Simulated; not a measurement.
# ScOs, PBE: a self-consistent calculation at fixed positions

Program: an electronic-structure code (development build), plane waves with its own PAW datasets. The system is an isolated atom, molecule or cluster in a periodic box.

## Input

Lengths are in Å, energies in eV and positions fractional. Keys for the starting density, mixing and convergence are left out.

```yaml
crystal:
  lattice:
    - [8.354978, 0.0, 0.0]
    - [0.0, 11.152788, 0.0]
    - [0.0, 0.0, 10.292717]
  atoms:
    - { symbol: Sc, position: [0.916988, 0.574508, 0.0075] }
    - { symbol: Os, position: [0.113581, 0.796238, 0.867652] }
kpoints:
  mp_grid: { grid: [1, 1, 1], shift: [0.0, 0.0, 0.0] }
magnetization:
  spin_polarized: false
scf:
  occupations: { method: fermi_dirac }
  lower_state_search: "off"
hamiltonian:
  pseudopotentials: { kind: paw }
  xc: pbe
basis:
  ecutwfc: 420
```

## Result

- Free energy: -13508.2730 eV per cell, -6754.1365 eV per atom (its zero depends on the PAW datasets)
- Energy extrapolated to zero smearing: -13507.9252 eV per cell
- Valence electrons: 27
- k-points at the start of the run: 1
- Spin: not polarised

Electrons near each atom are the smooth valence density's integral over a sphere (radii in Å: Sc 1.40, Os 1.40). The spheres may overlap, only waves up to 11 Å⁻¹ are summed, and the values aren't ionic charges.

| Atom | Electrons |
|---|---|
| Sc 1 | 9.19 |
| Os 2 | 14.19 |

Long-wave Fourier components of the smooth valence density, as its integral over the cell times exp(-iG·r), in electrons:

| h k l | d, Å | Re | Im |
|---|---|---|---|
| 0 1 0 | 11.153 | -4.62 | 19.5 |
| 0 0 1 | 10.293 | 20.4 | 10.9 |
| 1 0 0 | 8.355 | 19.7 | -4.94 |
| 0 1 1 | 7.564 | -15.8 | 17.2 |
| 0 1 -1 | 7.564 | 4.52 | 10.5 |
| 1 1 0 | 6.687 | 2.73 | 7.41 |
| 1 -1 0 | 6.687 | -10.9 | -20.7 |
| 1 0 1 | 6.487 | 22.2 | 5.84 |
| 1 0 -1 | 6.487 | 8.26 | -9.24 |
| 1 1 1 | 5.607 | -6.58 | 13.3 |
| 1 1 -1 | 5.607 | 4.40 | -4.06 |
| 1 -1 1 | 5.607 | 0.12 | -19.5 |
| 1 -1 -1 | 5.607 | -17.3 | -11.8 |
| 0 2 0 | 5.576 | -6.21 | 0.14 |

This state isn't known to be the ground state.
